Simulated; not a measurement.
# Bi3Mn3Sb2, r2SCAN: a self-consistent calculation at fixed positions

Program: an electronic-structure code (development build), plane waves with its own PAW datasets. The cell is a known structure type with other elements put in, then strained and with its atoms displaced. It was generated, and needn't be a real material.

## Input

Lengths are in Å, energies in eV and positions fractional. Keys for the starting density, mixing and convergence are left out.

```yaml
crystal:
  lattice:
    - [5.74812, 0.001318, -0.023031]
    - [-2.872918, 5.020172, -0.005258]
    - [-2.900334, 1.650535, 6.742898]
  atoms:
    - { symbol: Bi, position: [0.504143, 0.495931, 0.512596] }
    - { symbol: Mn, position: [0.522119, 0.010268, 0.003868] }
    - { symbol: Mn, position: [0.995432, 0.504909, 0.99004] }
    - { symbol: Mn, position: [0.497254, 0.487375, 0.008969] }
    - { symbol: Sb, position: [0.255786, 0.75286, 0.732705] }
    - { symbol: Sb, position: [0.755572, 0.235066, 0.278494] }
    - { symbol: Bi, position: [0.082607, 0.924494, 0.236218] }
    - { symbol: Bi, position: [0.921012, 0.08279, 0.760449] }
kpoints:
  mp_grid: { grid: [4, 4, 3], shift: [0.0, 0.5, 0.0] }
magnetization:
  spin_polarized: false
scf:
  occupations: { method: cold, width: 0.2258 }
  lower_state_search: "off"
hamiltonian:
  pseudopotentials: { kind: paw }
  xc: r2scan
basis:
  ecutwfc: 500
```

## Result

- Free energy: -61934.8277 eV per cell, -7741.8535 eV per atom (its zero depends on the PAW datasets)
- Energy extrapolated to zero smearing: -61934.8221 eV per cell
- Valence electrons: 120
- k-points at the start of the run: 24
- Spin: not polarised

Electrons near each atom are the smooth valence density's integral over a sphere (radii in Å: Bi 1.40, Mn 1.40, Sb 1.40). The spheres may overlap, only waves up to 11 Å⁻¹ are summed, and the values aren't ionic charges.

| Atom | Electrons |
|---|---|
| Bi 1 | 12.65 |
| Mn 2 | 14.41 |
| Mn 3 | 14.35 |
| Mn 4 | 14.43 |
| Sb 5 | 13.32 |
| Sb 6 | 13.31 |
| Bi 7 | 12.70 |
| Bi 8 | 12.71 |

Long-wave Fourier components of the smooth valence density, as its integral over the cell times exp(-iG·r), in electrons:

| h k l | d, Å | Re | Im |
|---|---|---|---|
| 0 0 1 | 6.737 | 26.7 | 0.92 |
| 0 1 0 | 4.880 | -2.97 | -2.16 |
| 1 -1 -1 | 4.846 | -2.12 | 0.24 |
| 1 0 0 | 4.832 | -4.34 | 2.00 |
| 1 0 -1 | 4.492 | -12.4 | 0.42 |
| 0 1 1 | 4.484 | -12.9 | -2.61 |
| 1 -1 0 | 4.466 | -12.9 | 0.67 |
| 0 1 -1 | 3.573 | 10.1 | 1.73 |
| 1 -1 -2 | 3.556 | 9.98 | 2.62 |
| 1 0 1 | 3.532 | 9.98 | 1.00 |
| 0 0 2 | 3.368 | 5.89 | -0.86 |
| 1 0 -2 | 3.156 | -26.7 | -1.96 |
| 0 1 2 | 3.138 | -27.8 | -0.93 |
| 1 -1 1 | 3.135 | -28.3 | -1.12 |

This state isn't known to be the ground state.
